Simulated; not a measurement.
# ScH2W2C2, PBE: a self-consistent calculation at fixed positions

Program: an electronic-structure code (development build), plane waves with its own PAW datasets. The cell is a stack of two films. It was generated, and needn't be a real material.

## Input

Lengths are in Å, energies in eV and positions fractional. Keys for the starting density, mixing and convergence are left out.

```yaml
crystal:
  lattice:
    - [3.221962, -0.001681, -0.00572]
    - [1.612776, -3.4463, 0.001114]
    - [-0.013154, -0.008552, 7.417243]
  atoms:
    - { symbol: Sc, position: [0.849467, 0.134961, 0.18285] }
    - { symbol: H, position: [0.107423, 0.517885, 0.260149] }
    - { symbol: H, position: [0.498459, 0.78365, 0.122092] }
    - { symbol: W, position: [0.122839, 0.31148, 0.522596] }
    - { symbol: W, position: [0.536002, 0.636022, 0.836074] }
    - { symbol: C, position: [0.875512, 0.823708, 0.600835] }
    - { symbol: C, position: [0.147287, 0.301659, 0.848506] }
kpoints:
  mp_grid: { grid: [6, 5, 3], shift: [0.5, 0.0, 0.0] }
magnetization:
  spin_polarized: false
scf:
  occupations: { method: fermi_dirac }
  lower_state_search: "off"
hamiltonian:
  pseudopotentials: { kind: paw }
  xc: pbe
basis:
  ecutwfc: 420
```

## Result

- Free energy: -23435.9099 eV per cell, -3347.9871 eV per atom (its zero depends on the PAW datasets)
- Energy extrapolated to zero smearing: -23435.8494 eV per cell
- Valence electrons: 49
- k-points at the start of the run: 45
- Spin: not polarised

Electrons near each atom are the smooth valence density's integral over a sphere (radii in Å: Sc 1.40, H 0.66, W 1.40, C 1.06). The spheres may overlap, only waves up to 11 Å⁻¹ are summed, and the values aren't ionic charges.

| Atom | Electrons |
|---|---|
| Sc 1 | 9.60 |
| H 2 | 0.66 |
| H 3 | 0.67 |
| W 4 | 12.61 |
| W 5 | 12.78 |
| C 6 | 3.92 |
| C 7 | 4.06 |

Long-wave Fourier components of the smooth valence density, as its integral over the cell times exp(-iG·r), in electrons:

| h k l | d, Å | Re | Im |
|---|---|---|---|
| 0 0 1 | 7.417 | -2.13 | 7.02 |
| 0 0 2 | 3.709 | -1.36 | -0.75 |
| 0 1 0 | 3.446 | -4.38 | -6.14 |
| 0 1 1 | 3.127 | -6.33 | -2.84 |
| 0 1 -1 | 3.122 | 8.10 | 13.3 |
| 1 1 0 | 2.920 | -0.53 | -7.29 |
| 1 0 0 | 2.917 | 4.68 | 1.11 |
| 1 1 -1 | 2.719 | 3.95 | 2.36 |
| 1 0 -1 | 2.719 | -11.1 | 10.9 |
| 1 1 1 | 2.715 | 14.1 | -7.62 |
| 1 0 1 | 2.711 | -3.66 | -0.98 |
| 0 1 2 | 2.527 | -6.11 | -10.5 |
| 0 1 -2 | 2.521 | 2.75 | 3.56 |
| 0 0 3 | 2.472 | -17.3 | 6.66 |

This state isn't known to be the ground state.
